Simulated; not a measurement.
# Yb2Sb4Mg4As, a composed functional: a self-consistent calculation at fixed positions

Program: an electronic-structure code (development build), plane waves with its own PAW datasets. The cell is a crystal's, with a point defect. It was generated, and needn't be a real material.

## Input

Lengths are in Å, energies in eV and positions fractional. Keys for the starting density, mixing and convergence are left out.

```yaml
crystal:
  lattice:
    - [6.997026, 4.079213, 0.270062]
    - [-2.365794, 4.137154, 0.026942]
    - [2.512273, 4.272053, 7.826047]
  atoms:
    - { symbol: Yb, position: [0.986848, 0.025181, 0.996234] }
    - { symbol: Yb, position: [0.493334, 0.497316, 0.982146] }
    - { symbol: Sb, position: [0.204944, 0.883797, 0.246757] }
    - { symbol: Sb, position: [0.729918, 0.396177, 0.216119] }
    - { symbol: Sb, position: [0.287587, 0.621183, 0.774797] }
    - { symbol: Sb, position: [0.767746, 0.115203, 0.774396] }
    - { symbol: Mg, position: [0.997131, 0.6603, 0.63406] }
    - { symbol: Mg, position: [0.534264, 0.106293, 0.597448] }
    - { symbol: Mg, position: [0.476506, 0.860314, 0.367579] }
    - { symbol: Mg, position: [0.990182, 0.341194, 0.312175] }
    - { symbol: As, position: [0.775035, 0.783352, 0.432373] }
kpoints:
  mp_grid: { grid: [3, 4, 3], shift: [0.0, 0.0, 0.0] }
magnetization:
  spin_polarized: false
scf:
  occupations: { method: cold, width: 0.0565 }
  lower_state_search: "off"
hamiltonian:
  pseudopotentials: { kind: paw }
  xc: { exchange: { pbe: 0.27, b88: 0.73 }, correlation: vwn5 }
basis:
  ecutwfc: 420
```

## Result

- Free energy: -66694.8013 eV per cell, -6063.1638 eV per atom (its zero depends on the PAW datasets)
- Energy extrapolated to zero smearing: -66694.8021 eV per cell
- Valence electrons: 163
- k-points at the start of the run: 19
- Spin: not polarised

Electrons near each atom are the smooth valence density's integral over a sphere (radii in Å: Yb 1.40, Sb 1.40, Mg 1.40, As 1.40). The spheres may overlap, only waves up to 11 Å⁻¹ are summed, and the values aren't ionic charges.

| Atom | Electrons |
|---|---|
| Yb 1 | 22.04 |
| Yb 2 | 22.03 |
| Sb 3 | 13.29 |
| Sb 4 | 13.34 |
| Sb 5 | 13.31 |
| Sb 6 | 13.29 |
| Mg 7 | 8.81 |
| Mg 8 | 8.98 |
| Mg 9 | 8.88 |
| Mg 10 | 9.00 |
| As 11 | 14.10 |

Long-wave Fourier components of the smooth valence density, as its integral over the cell times exp(-iG·r), in electrons:

| h k l | d, Å | Re | Im |
|---|---|---|---|
| 0 0 1 | 7.665 | 15.6 | -5.87 |
| 1 0 1 | 7.355 | 5.26 | -16.8 |
| 1 0 0 | 6.965 | 2.79 | 16.7 |
| 0 1 1 | 4.565 | -6.83 | -19.4 |
| 0 1 0 | 4.537 | 5.01 | 11.0 |
| 1 0 2 | 4.454 | -9.71 | 4.75 |
| 1 0 -1 | 4.196 | -2.13 | -3.20 |
| 1 1 1 | 4.120 | 18.8 | 1.90 |
| 1 -1 0 | 4.091 | 5.10 | 6.28 |
| 2 0 1 | 4.043 | 12.5 | 6.21 |
| 0 0 2 | 3.832 | -1.00 | 13.6 |
| 1 1 2 | 3.696 | 12.3 | 10.0 |
| 2 0 2 | 3.678 | 48.4 | -0.10 |
| 1 -1 1 | 3.646 | 17.4 | 3.97 |

This state isn't known to be the ground state.
